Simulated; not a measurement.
# Cu6S8P2, r2SCAN: a self-consistent calculation at fixed positions

Program: an electronic-structure code (development build), plane waves with its own PAW datasets. The cell is disordered. It was generated, and needn't be a real material.

## Input

Lengths are in Å, energies in eV and positions fractional. Keys for the starting density, mixing and convergence are left out.

```yaml
crystal:
  lattice:
    - [7.471656, 2.044289, -0.722065]
    - [0.643195, 6.782263, 1.071886]
    - [-0.524699, 0.624108, 6.659259]
  atoms:
    - { symbol: Cu, position: [0.878868, 0.475494, 0.450703] }
    - { symbol: Cu, position: [0.061528, 0.048023, 0.396708] }
    - { symbol: Cu, position: [0.423929, 0.046441, 0.302743] }
    - { symbol: Cu, position: [0.06418, 0.666722, 0.714518] }
    - { symbol: Cu, position: [0.053239, 0.685166, 0.14769] }
    - { symbol: Cu, position: [0.840165, 0.461337, 0.946683] }
    - { symbol: S, position: [0.63861, 0.30872, 0.625796] }
    - { symbol: S, position: [0.449258, 0.508189, 0.848519] }
    - { symbol: S, position: [0.087819, 0.070602, 0.921383] }
    - { symbol: S, position: [0.631353, 0.339688, 0.236842] }
    - { symbol: S, position: [0.62965, 0.789421, 0.089378] }
    - { symbol: S, position: [0.697622, 0.903586, 0.715398] }
    - { symbol: S, position: [0.356868, 0.668651, 0.433417] }
    - { symbol: S, position: [0.763731, 0.088185, 0.019655] }
    - { symbol: P, position: [0.273924, 0.326395, 0.530949] }
    - { symbol: P, position: [0.362993, 0.922567, 0.747914] }
kpoints:
  mp_grid: { grid: [3, 3, 3], shift: [0.0, 0.5, 0.5] }
magnetization:
  spin_polarized: false
scf:
  occupations: { method: fermi_dirac, width: 0.0477 }
  lower_state_search: "off"
hamiltonian:
  pseudopotentials: { kind: paw }
  xc: r2scan
basis:
  ecutwfc: 500
```

## Result

- Free energy: -48537.8203 eV per cell, -3033.6138 eV per atom (its zero depends on the PAW datasets)
- Energy extrapolated to zero smearing: -48537.7860 eV per cell
- Valence electrons: 172
- k-points at the start of the run: 14
- Spin: not polarised

Electrons near each atom are the smooth valence density's integral over a sphere (radii in Å: Cu 1.40, S 1.32, P 1.39). The spheres may overlap, only waves up to 11 Å⁻¹ are summed, and the values aren't ionic charges.

| Atom | Electrons |
|---|---|
| Cu 1 | 18.02 |
| Cu 2 | 17.97 |
| Cu 3 | 17.95 |
| Cu 4 | 17.97 |
| Cu 5 | 17.97 |
| Cu 6 | 17.99 |
| S 7 | 5.11 |
| S 8 | 5.08 |
| S 9 | 5.03 |
| S 10 | 5.06 |
| S 11 | 5.08 |
| S 12 | 5.08 |
| S 13 | 5.08 |
| S 14 | 5.06 |
| P 15 | 4.04 |
| P 16 | 4.07 |

Long-wave Fourier components of the smooth valence density, as the integral over the cell of the density times exp(-iG·r), in electrons:

| h k l | d, Å | Re | Im |
|---|---|---|---|
| 1 0 0 | 7.115 | 38.3 | 5.39 |
| 0 0 1 | 6.320 | -9.55 | -14.7 |
| 0 1 0 | 6.188 | -12.8 | 11.3 |
| 1 1 0 | 5.924 | -11.2 | -8.24 |
| 1 0 -1 | 5.424 | 6.70 | 11.5 |
| 0 1 1 | 5.310 | -19.7 | -11.2 |
| 1 1 1 | 4.534 | -10.8 | 16.6 |
| 1 0 1 | 4.241 | -8.47 | 19.4 |
| 1 1 -1 | 4.138 | 11.1 | 3.29 |
| 1 -1 -1 | 4.023 | 6.09 | 0.90 |
| 1 -1 0 | 3.977 | -39.6 | -47.0 |
| 0 1 -1 | 3.868 | -3.08 | 32.9 |
| 2 1 0 | 3.769 | 28.9 | -4.01 |
| 2 0 0 | 3.557 | 31.2 | 4.48 |

This state isn't known to be the ground state.
